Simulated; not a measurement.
# CsCd4As3, a composed functional: a self-consistent calculation at fixed positions

Program: an electronic-structure code (development build), plane waves with its own PAW datasets. The cell is disordered. It was generated, and needn't be a real material.

## Input

Lengths are in Å, energies in eV and positions fractional. Keys for the starting density, mixing and convergence are left out.

```yaml
crystal:
  lattice:
    - [5.929398, -0.203555, -0.923006]
    - [-0.145837, 5.893338, -1.006506]
    - [1.982666, -1.340446, 6.444914]
  atoms:
    - { symbol: Cs, position: [0.647732, 0.694976, 0.599206] }
    - { symbol: Cd, position: [0.091059, 0.108513, 0.601099] }
    - { symbol: Cd, position: [0.527829, 0.07688, 0.333003] }
    - { symbol: Cd, position: [0.067046, 0.610074, 0.891283] }
    - { symbol: Cd, position: [0.856675, 0.274504, 0.08318] }
    - { symbol: As, position: [0.271014, 0.046211, 0.021562] }
    - { symbol: As, position: [0.225394, 0.494839, 0.291836] }
    - { symbol: As, position: [0.526407, 0.297797, 0.843575] }
kpoints:
  mp_grid: { grid: [3, 3, 3], shift: [0.0, 0.5, 0.5] }
magnetization:
  spin_polarized: false
scf:
  occupations: { method: gaussian, width: 0.1909 }
  lower_state_search: "off"
hamiltonian:
  pseudopotentials: { kind: paw }
  xc: { exchange: r2scan, correlation: pbesol }
basis:
  ecutwfc: 500
```

## Result

- Free energy: -53412.8317 eV per cell, -6676.6040 eV per atom (its zero depends on the PAW datasets)
- Energy extrapolated to zero smearing: -53412.8105 eV per cell
- Valence electrons: 134
- k-points at the start of the run: 14
- Spin: not polarised

Electrons near each atom are the smooth valence density's integral over a sphere (radii in Å: Cs 1.40, Cd 1.40, As 1.40). The spheres may overlap, only waves up to 11 Å⁻¹ are summed, and the values aren't ionic charges.

| Atom | Electrons |
|---|---|
| Cs 1 | 6.73 |
| Cd 2 | 18.63 |
| Cd 3 | 18.67 |
| Cd 4 | 18.65 |
| Cd 5 | 18.71 |
| As 6 | 14.02 |
| As 7 | 13.81 |
| As 8 | 13.86 |

Long-wave Fourier components of the smooth valence density, as its integral over the cell times exp(-iG·r), in electrons:

| h k l | d, Å | Re | Im |
|---|---|---|---|
| 0 0 1 | 6.354 | 18.0 | -2.26 |
| 1 0 0 | 5.937 | 7.93 | -18.9 |
| 0 1 0 | 5.585 | 6.35 | -36.3 |
| 0 1 -1 | 5.217 | -5.99 | -2.53 |
| 1 0 1 | 4.692 | 12.2 | 13.6 |
| 1 -1 1 | 4.125 | -9.48 | 7.11 |
| 1 1 0 | 4.115 | -8.18 | 4.69 |
| 1 0 -1 | 4.053 | 9.48 | -12.0 |
| 1 -1 0 | 4.023 | -21.9 | -9.62 |
| 1 1 -1 | 3.741 | 1.17 | -6.17 |
| 0 1 1 | 3.606 | -22.0 | -11.3 |
| 0 1 -2 | 3.315 | 25.6 | 16.3 |
| 1 1 1 | 3.224 | 10.8 | 11.4 |
| 0 0 2 | 3.177 | 5.03 | 9.21 |

This state isn't known to be the ground state.
